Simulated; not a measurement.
# Ni2F4, a composed functional: a self-consistent calculation at fixed positions

Program: an electronic-structure code (development build), plane waves with its own PAW datasets. The cell is strained, with displaced atoms. It was generated, and needn't be a real material.

## Input

Lengths are in Å, energies in eV and positions fractional. Keys for the starting density, mixing and convergence are left out.

```yaml
crystal:
  lattice:
    - [4.776589, -7.0e-05, 0.035909]
    - [-7.0e-05, 4.768007, 0.014243]
    - [0.023815, 0.009446, 3.15137]
  atoms:
    - { symbol: Ni, position: [0.980133, 0.967759, 0.993373], spin: 2.0 }
    - { symbol: Ni, position: [0.510972, 0.48167, 0.498699], spin: -2.0 }
    - { symbol: F, position: [0.309307, 0.308172, 0.049488] }
    - { symbol: F, position: [0.217753, 0.788599, 0.495086] }
    - { symbol: F, position: [0.732076, 0.728093, 0.995958] }
    - { symbol: F, position: [0.801536, 0.20224, 0.480801] }
kpoints:
  mp_grid: { grid: [4, 4, 6], shift: [0, 0, 0] }
magnetization:
  spin_polarized: true
scf:
  occupations: { method: fermi_dirac }
hamiltonian:
  pseudopotentials: { kind: paw }
  xc:
    exchange: pbe
    correlation: pbe
    exx: { coeff: 0.381, omega: 0.12 }
basis:
  ecutwfc: 420
```

## Result

- Free energy: -14910.0293 eV per cell, -2485.0049 eV per atom (its zero depends on the PAW datasets)
- Energy extrapolated to zero smearing: -14910.0293 eV per cell
- Valence electrons: 64
- k-points at the start of the run: 52
- Spin: collinear
- Total spin moment of the cell: about 0.0 μB

Electrons near each atom are the smooth valence density's integral over a sphere (radii in Å: Ni 1.38, F 0.96). The spheres may overlap, only waves up to 11 Å⁻¹ are summed, and the values aren't ionic charges. The spin moments are the program's own, from other spheres that don't overlap.

| Atom | Electrons | Spin moment, μB |
|---|---|---|
| Ni 1 | 17.95 | 1.65 |
| Ni 2 | 17.33 | -1.77 |
| F 3 | 6.78 | -0.05 |
| F 4 | 6.79 | 0.03 |
| F 5 | 6.92 | 0.01 |
| F 6 | 6.80 | 0.02 |

Long-wave Fourier components of the smooth valence density, as its integral over the cell times exp(-iG·r), in electrons:

| h k l | d, Å | Re | Im |
|---|---|---|---|
| 1 0 0 | 4.776 | 0.20 | 3.17 |
| 0 1 0 | 4.768 | 0.06 | 1.80 |
| 1 -1 0 | 3.374 | 29.3 | -2.95 |
| 1 1 0 | 3.374 | 28.9 | 7.32 |
| 0 0 1 | 3.151 | -0.23 | -2.01 |
| 1 0 1 | 2.649 | 18.9 | 2.42 |
| 0 1 1 | 2.636 | 17.5 | 5.35 |
| 0 1 -1 | 2.622 | 21.7 | 3.46 |
| 1 0 -1 | 2.612 | 21.2 | 0.50 |
| 2 0 0 | 2.388 | 7.08 | 4.50 |
| 0 2 0 | 2.384 | 6.31 | 8.86 |
| 1 1 1 | 2.320 | -16.8 | 5.98 |
| 1 -1 1 | 2.311 | 17.4 | 0.06 |
| 1 -1 -1 | 2.296 | 16.7 | 0.73 |

This state isn't known to be the ground state.
